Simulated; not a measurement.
# Cs, PBEsol: a self-consistent calculation at fixed positions

Program: an electronic-structure code (development build), plane waves with its own PAW datasets. The cell matches entry 9012722 of the Crystallography Open Database, at 0.977 times its volume per atom.

## Input

Lengths are in Å, energies in eV and positions fractional. Keys for the starting density, mixing and convergence are left out.

```yaml
crystal:
  lattice:
    - [0.0, 3.20745424, 3.20745424]
    - [3.20745424, 0.0, 3.20745424]
    - [3.20745424, 3.20745424, 0.0]
  atoms:
    - { symbol: Cs, position: [0.0, 0.0, 0.0] }
kpoints:
  mp_grid: { grid: [5, 5, 5], shift: [0.0, 0.0, 0.0] }
magnetization:
  spin_polarized: false
scf:
  occupations: { method: fermi_dirac }
  lower_state_search: "off"
hamiltonian:
  pseudopotentials: { kind: paw }
  xc: pbesol
basis:
  ecutwfc: 420
```

## Result

- Free energy: -5585.6190 eV per cell, -5585.6190 eV per atom (its zero depends on the PAW datasets)
- Energy extrapolated to zero smearing: -5585.5985 eV per cell
- Valence electrons: 9
- k-points at the start of the run: 10
- Spin: not polarised

Electrons near each atom are the smooth valence density's integral over a sphere (radii in Å: Cs 1.40). The spheres may overlap, only waves up to 11 Å⁻¹ are summed, and the values aren't ionic charges.

| Atom | Electrons |
|---|---|
| Cs 1 | 6.67 |

Long-wave Fourier components of the smooth valence density, as its integral over the cell times exp(-iG·r), in electrons:

| h k l | d, Å | Re | Im |
|---|---|---|---|
| 0 0 1 | 3.704 | 4.17 | 0.00 |
| 0 1 0 | 3.704 | 4.17 | 0.00 |
| 1 0 0 | 3.704 | 4.17 | 0.00 |
| 1 1 1 | 3.704 | 4.17 | 0.00 |
| 0 1 1 | 3.208 | 3.40 | 0.00 |
| 1 0 1 | 3.208 | 3.40 | 0.00 |
| 1 1 0 | 3.208 | 3.40 | 0.00 |
| 0 1 -1 | 2.268 | 1.30 | 0.00 |
| 1 0 -1 | 2.268 | 1.30 | 0.00 |
| 1 1 2 | 2.268 | 1.30 | 0.00 |
| 1 2 1 | 2.268 | 1.30 | 0.00 |
| 1 -1 0 | 2.268 | 1.30 | 0.00 |
| 2 1 1 | 2.268 | 1.30 | 0.00 |
| 0 1 2 | 1.934 | 0.48 | 0.00 |

This state isn't known to be the ground state.
